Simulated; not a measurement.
# SiSb, PBE: a self-consistent calculation at fixed positions

Program: an electronic-structure code (development build), plane waves with its own PAW datasets. The cell is a known structure type with other elements put in, at an estimated volume. It was generated, and needn't be a real material.

## Input

Lengths are in Å, energies in eV and positions fractional. Keys for the starting density, mixing and convergence are left out.

```yaml
crystal:
  lattice:
    - [0.0, 2.989138, 2.989138]
    - [2.989138, 0.0, 2.989138]
    - [2.989138, 2.989138, 0.0]
  atoms:
    - { symbol: Si, position: [0.0, 0.0, 0.0] }
    - { symbol: Sb, position: [0.25, 0.25, 0.25] }
kpoints:
  mp_grid: { grid: [5, 5, 5], shift: [0.0, 0.0, 0.0] }
magnetization:
  spin_polarized: false
scf:
  occupations: { method: cold, width: 0.0527 }
  lower_state_search: "off"
hamiltonian:
  pseudopotentials: { kind: paw }
  xc: pbe
basis:
  ecutwfc: 420
```

## Result

- Free energy: -7119.2784 eV per cell, -3559.6392 eV per atom (its zero depends on the PAW datasets)
- Energy extrapolated to zero smearing: -7119.2768 eV per cell
- Valence electrons: 19
- k-points at the start of the run: 10
- Spin: not polarised

Electrons near each atom are the smooth valence density's integral over a sphere (radii in Å: Si 1.40, Sb 1.40). The spheres may overlap, only waves up to 11 Å⁻¹ are summed, and the values aren't ionic charges.

| Atom | Electrons |
|---|---|
| Si 1 | 3.32 |
| Sb 2 | 13.24 |

Long-wave Fourier components of the smooth valence density, as its integral over the cell times exp(-iG·r), in electrons:

| h k l | d, Å | Re | Im |
|---|---|---|---|
| 0 0 1 | 3.452 | 1.48 | -9.84 |
| 0 1 0 | 3.452 | 1.48 | -9.84 |
| 1 0 0 | 3.452 | 1.48 | -9.84 |
| 1 1 1 | 3.452 | 1.48 | 9.84 |
| 0 1 1 | 2.989 | -7.80 | 0.00 |
| 1 0 1 | 2.989 | -7.80 | 0.00 |
| 1 1 0 | 2.989 | -7.80 | 0.00 |
| 1 2 1 | 2.114 | 6.39 | 0.00 |
| 2 1 1 | 2.114 | 6.39 | 0.00 |
| 0 1 -1 | 2.114 | 6.39 | 0.00 |
| 1 0 -1 | 2.114 | 6.39 | 0.00 |
| 1 1 2 | 2.114 | 6.39 | 0.00 |
| 1 -1 0 | 2.114 | 6.39 | 0.00 |
| 1 1 -1 | 1.802 | -0.15 | -5.07 |

This state isn't known to be the ground state.
